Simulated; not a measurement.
# Tb3Si4Cu4, PBE: a self-consistent calculation at fixed positions

Program: an electronic-structure code (development build), plane waves with its own PAW datasets. The cell is a known structure type with other elements put in, then strained and with its atoms displaced. It was generated, and needn't be a real material.

## Input

Lengths are in Å, energies in eV and positions fractional. Keys for the starting density, mixing and convergence are left out.

```yaml
crystal:
  lattice:
    - [-0.028273, 0.038675, 4.214964]
    - [-0.002505, -6.572123, -0.061133]
    - [6.914736, 3.269353, -2.123837]
  atoms:
    - { symbol: Tb, position: [0.132992, 0.13155, 0.25702] }
    - { symbol: Tb, position: [0.867152, 0.874437, 0.740711] }
    - { symbol: Tb, position: [0.991892, 0.503197, 0.001902] }
    - { symbol: Si, position: [0.231811, 0.711374, 0.434195] }
    - { symbol: Si, position: [0.79183, 0.277205, 0.562683] }
    - { symbol: Cu, position: [0.34128, 0.142092, 0.660866] }
    - { symbol: Cu, position: [0.669039, 0.856928, 0.334111] }
    - { symbol: Cu, position: [0.317489, 0.51916, 0.654451] }
    - { symbol: Cu, position: [0.65409, 0.483629, 0.330093] }
    - { symbol: Si, position: [0.499495, 0.804428, 0.002571] }
    - { symbol: Si, position: [0.508324, 0.192784, 0.999999] }
kpoints:
  mp_grid: { grid: [5, 3, 3], shift: [0.5, 0.0, 0.5] }
magnetization:
  spin_polarized: false
scf:
  occupations: { method: fermi_dirac }
  lower_state_search: "off"
hamiltonian:
  pseudopotentials: { kind: paw }
  xc: pbe
basis:
  ecutwfc: 420
```

## Result

- Free energy: -58865.9842 eV per cell, -5351.4531 eV per atom (its zero depends on the PAW datasets)
- Energy extrapolated to zero smearing: -58864.7386 eV per cell
- Valence electrons: 149
- k-points at the start of the run: 23
- Spin: not polarised

Electrons near each atom are the smooth valence density's integral over a sphere (radii in Å: Tb 1.40, Si 1.40, Cu 1.40). The spheres may overlap, only waves up to 11 Å⁻¹ are summed, and the values aren't ionic charges.

| Atom | Electrons |
|---|---|
| Tb 1 | 16.93 |
| Tb 2 | 16.93 |
| Tb 3 | 16.89 |
| Si 4 | 3.47 |
| Si 5 | 3.42 |
| Cu 6 | 18.69 |
| Cu 7 | 18.73 |
| Cu 8 | 18.70 |
| Cu 9 | 18.73 |
| Si 10 | 3.44 |
| Si 11 | 3.45 |

Long-wave Fourier components of the smooth valence density, as its integral over the cell times exp(-iG·r), in electrons:

| h k l | d, Å | Re | Im |
|---|---|---|---|
| 0 0 1 | 6.899 | -21.6 | -1.53 |
| 0 1 -1 | 5.935 | -6.32 | -1.25 |
| 0 1 0 | 5.931 | -5.90 | 0.25 |
| 1 0 -1 | 4.046 | -0.15 | 0.83 |
| 1 0 0 | 4.015 | -3.02 | -0.13 |
| 0 1 -2 | 3.770 | -7.15 | -0.84 |
| 0 1 1 | 3.766 | -6.21 | 1.52 |
| 1 -1 0 | 3.578 | 31.6 | 0.79 |
| 1 1 -1 | 3.518 | 33.1 | -1.26 |
| 0 0 2 | 3.449 | -35.6 | -2.50 |
| 0 2 -1 | 3.286 | -5.12 | 0.27 |
| 1 -1 -1 | 3.190 | -23.4 | 1.08 |
| 1 -1 1 | 3.162 | -23.2 | -5.66 |
| 1 1 -2 | 3.149 | -23.4 | -1.35 |

This state isn't known to be the ground state.
